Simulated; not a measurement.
# Pt6I2O2, a composed functional: a self-consistent calculation at fixed positions

Program: an electronic-structure code (development build), plane waves with its own PAW datasets. The cell is a known structure type with other elements put in, at an estimated volume. It was generated, and needn't be a real material.

## Input

Lengths are in Å, energies in eV and positions fractional. Keys for the starting density, mixing and convergence are left out.

```yaml
crystal:
  lattice:
    - [3.160847, 5.474746, 0.0]
    - [-3.160847, 5.474746, 0.0]
    - [0.0, 0.0, 5.625716]
  atoms:
    - { symbol: Pt, position: [0.16078, 0.16078, 0.25] }
    - { symbol: Pt, position: [0.83922, 0.32156, 0.75] }
    - { symbol: Pt, position: [0.67844, 0.16078, 0.25] }
    - { symbol: Pt, position: [0.83922, 0.83922, 0.75] }
    - { symbol: Pt, position: [0.16078, 0.67844, 0.25] }
    - { symbol: Pt, position: [0.32156, 0.83922, 0.75] }
    - { symbol: I, position: [0.66667, 0.66666, 0.25] }
    - { symbol: I, position: [0.33333, 0.33334, 0.75] }
    - { symbol: O, position: [0.0, 0.0, 0.0] }
    - { symbol: O, position: [0.0, 0.0, 0.5] }
kpoints:
  mp_grid: { grid: [2, 2, 2], shift: [0, 0, 0] }
magnetization:
  spin_polarized: false
scf:
  occupations: { method: gaussian, width: 0.0144 }
hamiltonian:
  pseudopotentials: { kind: paw }
  xc: { exchange: pbe, correlation: pbe, exx: { coeff: 0.358 } }
basis:
  ecutwfc: 420
```

## Result

The hybrid ran on the mesh above. Its free energy and density were then corrected to a 4×4×3 mesh, by adding the change that a PBE run showed between the two meshes.

- Free energy: -91286.5134 eV per cell, -9128.6513 eV per atom (its zero depends on the PAW datasets)
- Valence electrons: 154
- k-points at the start of the run: 4
- Spin: not polarised

Electrons near each atom are the smooth valence density's integral over a sphere (radii in Å: Pt 1.40, I 1.40, O 0.95). The spheres may overlap, only waves up to 11 Å⁻¹ are summed, and the values aren't ionic charges.

| Atom | Electrons |
|---|---|
| Pt 1 | 16.71 |
| Pt 2 | 16.71 |
| Pt 3 | 16.71 |
| Pt 4 | 16.71 |
| Pt 5 | 16.71 |
| Pt 6 | 16.71 |
| I 7 | 14.83 |
| I 8 | 14.83 |
| O 9 | 5.56 |
| O 10 | 5.56 |

Long-wave Fourier components of the smooth valence density, as its integral over the cell times exp(-iG·r), in electrons:

| h k l | d, Å | Re | Im |
|---|---|---|---|
| 0 1 0 | 5.475 | 15.9 | 0.00 |
| 1 0 0 | 5.475 | 15.9 | 0.00 |
| 1 1 0 | 5.475 | 15.9 | 0.00 |
| 1 1 1 | 3.924 | 0.05 | 0.00 |
| 1 1 -1 | 3.924 | -0.05 | 0.00 |
| 0 1 1 | 3.924 | -0.05 | 0.00 |
| 0 1 -1 | 3.924 | 0.05 | 0.00 |
| 1 0 1 | 3.924 | -0.05 | 0.00 |
| 1 0 -1 | 3.924 | 0.05 | 0.00 |
| 1 2 0 | 3.161 | 7.11 | 0.00 |
| 1 -1 0 | 3.161 | 7.11 | 0.00 |
| 2 1 0 | 3.161 | 7.11 | 0.00 |
| 0 0 2 | 2.813 | -71.9 | 0.00 |
| 0 2 0 | 2.737 | -30.7 | 0.00 |

This state isn't known to be the ground state.
